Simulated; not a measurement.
# S2Tl4, r2SCAN: a self-consistent calculation at fixed positions

Program: an electronic-structure code (development build), plane waves with its own PAW datasets. The cell is strained, with displaced atoms. It was generated, and needn't be a real material.

## Input

Lengths are in Å, energies in eV and positions fractional. Keys for the starting density, mixing and convergence are left out.

```yaml
crystal:
  lattice:
    - [6.105653, 0.009494, 0.125546]
    - [-3.044605, 5.5914, -0.168872]
    - [0.164004, -0.160041, 7.996992]
  atoms:
    - { symbol: S, position: [0.299119, 0.597227, 0.262345] }
    - { symbol: S, position: [0.653386, 0.297457, 0.720765] }
    - { symbol: Tl, position: [0.035212, 0.016543, 0.991547] }
    - { symbol: Tl, position: [0.060932, 0.047967, 0.493726] }
    - { symbol: Tl, position: [0.657198, 0.301556, 0.228576] }
    - { symbol: Tl, position: [0.369121, 0.696399, 0.75609] }
kpoints:
  mp_grid: { grid: [4, 3, 3], shift: [0.5, 0.5, 0.0] }
magnetization:
  spin_polarized: false
scf:
  occupations: { method: fermi_dirac, width: 0.0479 }
  lower_state_search: "off"
hamiltonian:
  pseudopotentials: { kind: paw }
  xc: r2scan
basis:
  ecutwfc: 500
```

## Result

- Free energy: -47644.8107 eV per cell, -7940.8018 eV per atom (its zero depends on the PAW datasets)
- Energy extrapolated to zero smearing: -47644.8107 eV per cell
- Valence electrons: 64
- k-points at the start of the run: 18
- Spin: not polarised

Electrons near each atom are the smooth valence density's integral over a sphere (radii in Å: S 1.32, Tl 1.40). The spheres may overlap, only waves up to 11 Å⁻¹ are summed, and the values aren't ionic charges.

| Atom | Electrons |
|---|---|
| S 1 | 4.99 |
| S 2 | 4.99 |
| Tl 3 | 11.07 |
| Tl 4 | 11.08 |
| Tl 5 | 11.08 |
| Tl 6 | 11.08 |

Long-wave Fourier components of the smooth valence density, as its integral over the cell times exp(-iG·r), in electrons:

| h k l | d, Å | Re | Im |
|---|---|---|---|
| 0 0 1 | 7.987 | 0.51 | 0.17 |
| 0 1 0 | 5.593 | 7.90 | -6.17 |
| 1 0 0 | 5.366 | 2.50 | -5.69 |
| 1 -1 0 | 5.347 | 4.71 | -0.21 |
| 0 1 -1 | 4.668 | 11.7 | -0.83 |
| 1 -1 1 | 4.560 | -8.57 | -0.58 |
| 0 1 1 | 4.500 | -10.9 | 3.82 |
| 1 0 1 | 4.491 | 7.02 | -0.35 |
| 1 0 -1 | 4.419 | -6.97 | 4.12 |
| 1 -1 -1 | 4.335 | 7.61 | -0.83 |
| 0 0 2 | 3.994 | -7.22 | -0.83 |
| 0 1 -2 | 3.312 | 26.4 | -3.94 |
| 1 -1 2 | 3.287 | 22.4 | -0.17 |
| 1 0 2 | 3.231 | 29.3 | -1.89 |

This state isn't known to be the ground state.
